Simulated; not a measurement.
# Re2O5, a composed functional: a self-consistent calculation at fixed positions

Program: an electronic-structure code (development build), plane waves with its own PAW datasets. The system is an isolated atom, molecule or cluster in a periodic box.

## Input

Lengths are in Å, energies in eV and positions fractional. Keys for the starting density, mixing and convergence are left out.

```yaml
crystal:
  lattice:
    - [10.000874, 0.0, 0.0]
    - [0.0, 10.284238, 0.0]
    - [0.0, 0.0, 10.041702]
  atoms:
    - { symbol: Re, position: [0.509248446, 0.517714347, 0.495934143] }
    - { symbol: O, position: [0.356872581, 0.432447455, 0.506751396] }
    - { symbol: Re, position: [0.643127419, 0.347039603, 0.497700716] }
    - { symbol: O, position: [0.626542913, 0.63498422, 0.441061168] }
    - { symbol: O, position: [0.422376847, 0.652960397, 0.602012629] }
    - { symbol: O, position: [0.558921411, 0.395365767, 0.355421621] }
    - { symbol: O, position: [0.590507831, 0.459565556, 0.644578379] }
kpoints:
  mp_grid: { grid: [1, 1, 1], shift: [0, 0, 0] }
magnetization:
  spin_polarized: false
scf:
  occupations: { method: fermi_dirac, width: 0.0464 }
hamiltonian:
  pseudopotentials: { kind: paw }
  xc:
    exchange: pbe
    correlation: pbe
    exx: { coeff: 0.148, omega: 0.228 }
basis:
  ecutwfc: 420
```

## Result

- Free energy: -24558.9471 eV per cell, -3508.4210 eV per atom (its zero depends on the PAW datasets)
- Valence electrons: 60
- k-points at the start of the run: 1
- Spin: not polarised

Electrons near each atom are the smooth valence density's integral over a sphere (radii in Å: Re 1.40, O 0.95). The spheres may overlap, only waves up to 11 Å⁻¹ are summed, and the values aren't ionic charges.

| Atom | Electrons |
|---|---|
| Re 1 | 15.61 |
| O 2 | 5.64 |
| Re 3 | 14.39 |
| O 4 | 5.63 |
| O 5 | 5.42 |
| O 6 | 5.84 |
| O 7 | 5.76 |

Long-wave Fourier components of the smooth valence density, as its integral over the cell times exp(-iG·r), in electrons:

| h k l | d, Å | Re | Im |
|---|---|---|---|
| 0 1 0 | 10.284 | -44.9 | -7.76 |
| 0 0 1 | 10.042 | -51.1 | 1.18 |
| 1 0 0 | 10.001 | -46.0 | 13.5 |
| 0 1 1 | 7.185 | 35.1 | 5.44 |
| 0 1 -1 | 7.185 | 41.1 | 7.90 |
| 1 1 0 | 7.170 | 42.6 | -4.38 |
| 1 -1 0 | 7.170 | 28.0 | -12.3 |
| 1 0 1 | 7.086 | 41.5 | -12.1 |
| 1 0 -1 | 7.086 | 35.9 | -10.1 |
| 1 1 1 | 5.835 | -33.8 | 6.02 |
| 1 1 -1 | 5.835 | -37.4 | 0.45 |
| 1 -1 1 | 5.835 | -27.9 | 8.47 |
| 1 -1 -1 | 5.835 | -19.6 | 10.3 |
| 0 2 0 | 5.142 | 14.6 | 10.1 |

This state isn't known to be the ground state.
